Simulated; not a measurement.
# Lu4, ωPBEh: a self-consistent calculation at fixed positions

Program: an electronic-structure code (development build), plane waves with its own PAW datasets. The cell is strained, with displaced atoms. It was generated, and needn't be a real material.

## Input

Lengths are in Å, energies in eV and positions fractional. Keys for the starting density, mixing and convergence are left out.

```yaml
crystal:
  lattice:
    - [5.130295, 2.941542, -0.110701]
    - [-1.738598, 2.990905, -0.032174]
    - [1.633633, 2.871434, 5.259524]
  atoms:
    - { symbol: Lu, position: [0.080409, 0.318088, 0.261757] }
    - { symbol: Lu, position: [0.582485, 0.959468, 0.232272] }
    - { symbol: Lu, position: [0.456249, 0.141416, 0.693349] }
    - { symbol: Lu, position: [0.955622, 0.654768, 0.73974] }
kpoints:
  mp_grid: { grid: [2, 4, 2], shift: [0, 0, 0] }
magnetization:
  spin_polarized: false
scf:
  occupations: { method: fermi_dirac }
hamiltonian:
  pseudopotentials: { kind: paw }
  xc: wpbeh
basis:
  ecutwfc: 420
```

## Result

The hybrid ran on the mesh above. Its free energy and density were then corrected to a 4×5×4 mesh, by adding the change that a PBE run showed between the two meshes.

- Free energy: -58891.4240 eV per cell, -14722.8560 eV per atom (its zero depends on the PAW datasets)
- Valence electrons: 100
- k-points at the start of the run: 12
- Spin: not polarised

Electrons near each atom are the smooth valence density's integral over a sphere (radii in Å: Lu 1.40). The spheres may overlap, only waves up to 11 Å⁻¹ are summed, and the values aren't ionic charges.

| Atom | Electrons |
|---|---|
| Lu 1 | 22.88 |
| Lu 2 | 22.96 |
| Lu 3 | 22.90 |
| Lu 4 | 22.92 |

Long-wave Fourier components of the smooth valence density, as its integral over the cell times exp(-iG·r), in electrons:

| h k l | d, Å | Re | Im |
|---|---|---|---|
| 0 0 1 | 5.327 | -8.21 | -1.21 |
| 1 0 0 | 5.253 | 0.11 | 0.35 |
| 1 0 1 | 5.088 | 2.20 | 4.65 |
| 0 1 0 | 3.308 | 11.2 | -11.0 |
| 0 1 1 | 3.272 | -14.3 | -3.68 |
| 1 0 -1 | 3.096 | 2.14 | 2.12 |
| 1 0 2 | 2.995 | -3.50 | 12.8 |
| 1 -1 0 | 2.994 | -23.1 | -2.93 |
| 1 1 1 | 2.977 | -20.9 | 1.01 |
| 2 0 1 | 2.955 | -51.7 | 6.11 |
| 0 0 2 | 2.664 | -59.0 | -13.6 |
| 1 1 0 | 2.639 | -52.9 | 13.9 |
| 2 0 0 | 2.627 | 43.1 | -10.3 |
| 1 -1 -1 | 2.613 | -53.7 | 6.85 |

This state isn't known to be the ground state.
